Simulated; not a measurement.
# DyRh, PBE +U: a self-consistent calculation at fixed positions

Program: an electronic-structure code (development build), plane waves with its own PAW datasets. The cell matches entry 1524191 of the Crystallography Open Database, at 0.967 times its volume per atom.

## Input

Lengths are in Å, energies in eV and positions fractional. Keys for the starting density, mixing and convergence are left out.

```yaml
crystal:
  lattice:
    - [3.35626715, 0.0, 0.0]
    - [0.0, 3.35626715, 0.0]
    - [0.0, 0.0, 3.35626715]
  atoms:
    - { symbol: Dy, position: [0.0, 0.0, 0.0] }
    - { symbol: Rh, position: [0.5, 0.5, 0.5] }
kpoints:
  mp_grid: { grid: [5, 5, 5], shift: [0.0, 0.0, 0.0] }
magnetization:
  spin_polarized: true
scf:
  occupations: { method: fermi_dirac }
hamiltonian:
  pseudopotentials: { kind: paw }
  xc: pbe
  hubbard:
    projectors: atomic
    sites: [{ species: Dy, l: f, u: 3.82, j: 0.6 }]
basis:
  ecutwfc: 420
```

## Result

- Free energy: -17009.6699 eV per cell, -8504.8349 eV per atom (its zero depends on the PAW datasets)
- Energy extrapolated to zero smearing: -17009.6556 eV per cell
- Valence electrons: 37
- k-points at the start of the run: 63 (the crystal's symmetry wasn't imposed)
- Spin: collinear
- Total spin moment of the cell: about 5.0 μB

Electrons near each atom are the smooth valence density's integral over a sphere (radii in Å: Dy 1.40, Rh 1.40). The spheres may overlap, only waves up to 11 Å⁻¹ are summed, and the values aren't ionic charges. The spin moments are the program's own, from other spheres that don't overlap.

| Atom | Electrons | Spin moment, μB |
|---|---|---|
| Dy 1 | 17.95 | 4.94 |
| Rh 2 | 16.33 | -0.04 |

Eigenvalues of the Hubbard occupation matrices (spin up; spin down):

- Dy 1 4f: 1.00 1.00 1.00 1.00 1.00 1.00 1.00; 0.01 0.01 0.01 0.03 0.10 1.00 1.00

Long-wave Fourier components of the smooth valence density, as its integral over the cell times exp(-iG·r), in electrons:

| h k l | d, Å | Re | Im |
|---|---|---|---|
| 0 0 1 | 3.356 | 1.79 | 0.00 |
| 0 1 0 | 3.356 | 1.78 | 0.00 |
| 1 0 0 | 3.356 | 1.79 | 0.00 |
| 0 1 1 | 2.373 | 18.7 | 0.00 |
| 0 1 -1 | 2.373 | 18.7 | 0.00 |
| 1 0 1 | 2.373 | 18.7 | 0.00 |
| 1 0 -1 | 2.373 | 18.7 | 0.00 |
| 1 1 0 | 2.373 | 18.7 | 0.00 |
| 1 -1 0 | 2.373 | 18.7 | 0.00 |
| 1 1 1 | 1.938 | 1.93 | 0.00 |
| 1 1 -1 | 1.938 | 1.93 | 0.00 |
| 1 -1 1 | 1.938 | 1.93 | 0.00 |
| 1 -1 -1 | 1.938 | 1.93 | 0.00 |
| 0 0 2 | 1.678 | 11.5 | 0.00 |

This state isn't known to be the ground state. An open f shell has many self-consistent states, and a run often ends in a higher one.
